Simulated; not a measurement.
# Co2Sb2S2, PBE +U: a self-consistent calculation at fixed positions

Program: an electronic-structure code (development build), plane waves with its own PAW datasets. The cell is strained, with displaced atoms. It was generated, and needn't be a real material.

## Input

Lengths are in Å, energies in eV and positions fractional. Keys for the starting density, mixing and convergence are left out.

```yaml
crystal:
  lattice:
    - [4.868229, 0.006879, -0.044185]
    - [0.008261, 5.963729, 0.002916]
    - [-0.032715, 0.001798, 3.726002]
  atoms:
    - { symbol: Co, position: [0.256865, 0.017579, 0.017008] }
    - { symbol: Co, position: [0.739791, 0.468337, 0.394765] }
    - { symbol: Sb, position: [0.052124, 0.406411, 0.046046] }
    - { symbol: Sb, position: [0.954675, 0.840781, 0.581996] }
    - { symbol: S, position: [0.433715, 0.672695, 0.963129] }
    - { symbol: S, position: [0.517001, 0.081913, 0.482065] }
kpoints:
  mp_grid: { grid: [4, 3, 5], shift: [0.0, 0.5, 0.5] }
magnetization:
  spin_polarized: false
scf:
  occupations: { method: fermi_dirac }
  lower_state_search: "off"
hamiltonian:
  pseudopotentials: { kind: paw }
  xc: pbe
  hubbard:
    projectors: all-electron-ortho-atomic
    sites: [{ species: Co, l: d, u: 1.81, j: 0.71 }]
basis:
  ecutwfc: 420
```

## Result

- Free energy: -25022.8128 eV per cell, -4170.4688 eV per atom (its zero depends on the PAW datasets)
- Energy extrapolated to zero smearing: -25022.7662 eV per cell
- Valence electrons: 76
- k-points at the start of the run: 31
- Spin: not polarised

Electrons near each atom are the smooth valence density's integral over a sphere (radii in Å: Co 1.39, Sb 1.40, S 1.32). The spheres may overlap, only waves up to 11 Å⁻¹ are summed, and the values aren't ionic charges.

| Atom | Electrons |
|---|---|
| Co 1 | 17.19 |
| Co 2 | 17.08 |
| Sb 3 | 13.51 |
| Sb 4 | 13.15 |
| S 5 | 5.41 |
| S 6 | 5.41 |

Eigenvalues of the Hubbard occupation matrices (for one spin):

- Co 1 3d: 0.61 0.64 0.90 0.92 0.93
- Co 2 3d: 0.67 0.69 0.88 0.90 0.92

Long-wave Fourier components of the smooth valence density, as its integral over the cell times exp(-iG·r), in electrons:

| h k l | d, Å | Re | Im |
|---|---|---|---|
| 0 1 0 | 5.964 | -1.55 | 0.70 |
| 1 0 0 | 4.868 | 12.7 | -1.76 |
| 1 1 0 | 3.776 | -5.76 | -20.2 |
| 1 -1 0 | 3.766 | -2.45 | -24.2 |
| 0 0 1 | 3.726 | 3.72 | -7.53 |
| 0 1 1 | 3.161 | -0.21 | 3.23 |
| 0 1 -1 | 3.158 | 15.2 | -17.8 |
| 1 0 -1 | 2.984 | -3.78 | -30.6 |
| 0 2 0 | 2.982 | 23.5 | 13.9 |
| 1 0 1 | 2.933 | 5.63 | -26.3 |
| 1 1 -1 | 2.670 | 2.10 | -15.9 |
| 1 -1 -1 | 2.668 | -1.04 | 5.32 |
| 1 1 1 | 2.635 | -22.3 | -11.2 |
| 1 -1 1 | 2.630 | -10.3 | 16.2 |

This state isn't known to be the ground state.
